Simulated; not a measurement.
# Tl3Sn3Mg3, a composed functional: a self-consistent calculation at fixed positions

Program: an electronic-structure code (development build), plane waves with its own PAW datasets. The cell is a known structure type with other elements put in, at an estimated volume, with no exact symmetry. It was generated, and needn't be a real material.

## Input

Lengths are in Å, energies in eV and positions fractional. Keys for the starting density, mixing and convergence are left out.

```yaml
crystal:
  lattice:
    - [3.44283253, 6.45008895, -0.22469485]
    - [-3.938573, 6.7363051, -0.11999328]
    - [-0.06415304, -0.12193603, 4.64102882]
  atoms:
    - { symbol: Tl, position: [0.362002, 0.308463, 0.521062] }
    - { symbol: Tl, position: [0.653593, 0.674309, 0.492224] }
    - { symbol: Sn, position: [0.563549, 0.459685, 0.963318] }
    - { symbol: Sn, position: [0.418987, 0.975938, 0.014308] }
    - { symbol: Sn, position: [0.981487, 0.570844, 0.030944] }
    - { symbol: Tl, position: [0.007475, 0.988781, 0.00433] }
    - { symbol: Mg, position: [0.191885, 0.776806, 0.476239] }
    - { symbol: Mg, position: [0.761132, 0.981293, 0.494747] }
    - { symbol: Mg, position: [0.002876, 0.233765, 0.501416] }
kpoints:
  mp_grid: { grid: [3, 3, 4], shift: [0.0, 0.5, 0.0] }
magnetization:
  spin_polarized: false
scf:
  occupations: { method: fermi_dirac }
  lower_state_search: "off"
hamiltonian:
  pseudopotentials: { kind: paw }
  xc: { exchange: r2scan, correlation: pbe }
basis:
  ecutwfc: 500
```

## Result

- Free energy: -58262.0283 eV per cell, -6473.5587 eV per atom (its zero depends on the PAW datasets)
- Energy extrapolated to zero smearing: -58261.9611 eV per cell
- Valence electrons: 111
- k-points at the start of the run: 19
- Spin: not polarised

Electrons near each atom are the smooth valence density's integral over a sphere (radii in Å: Tl 1.40, Sn 1.40, Mg 1.40). The spheres may overlap, only waves up to 11 Å⁻¹ are summed, and the values aren't ionic charges.

| Atom | Electrons |
|---|---|
| Tl 1 | 11.37 |
| Tl 2 | 11.42 |
| Sn 3 | 12.10 |
| Sn 4 | 12.13 |
| Sn 5 | 12.08 |
| Tl 6 | 11.49 |
| Mg 7 | 8.95 |
| Mg 8 | 8.94 |
| Mg 9 | 8.79 |

Long-wave Fourier components of the smooth valence density, as its integral over the cell times exp(-iG·r), in electrons:

| h k l | d, Å | Re | Im |
|---|---|---|---|
| 0 1 0 | 6.647 | 2.65 | 5.33 |
| 1 1 0 | 6.572 | 0.62 | -3.29 |
| 1 0 0 | 6.222 | 0.70 | 0.76 |
| 0 0 1 | 4.635 | -2.53 | -1.49 |
| 1 2 0 | 3.900 | 7.47 | 0.91 |
| 1 1 -1 | 3.888 | 2.16 | -8.54 |
| 1 0 -1 | 3.812 | 0.98 | 2.90 |
| 0 1 1 | 3.803 | 1.76 | 1.12 |
| 0 1 -1 | 3.800 | -6.59 | 5.54 |
| 1 1 1 | 3.695 | 1.09 | -2.50 |
| 1 -1 0 | 3.681 | 11.0 | -5.67 |
| 2 1 0 | 3.643 | 8.10 | 0.80 |
| 1 0 1 | 3.628 | -0.70 | -5.41 |
| 0 2 0 | 3.323 | 12.3 | 2.71 |

This state isn't known to be the ground state.
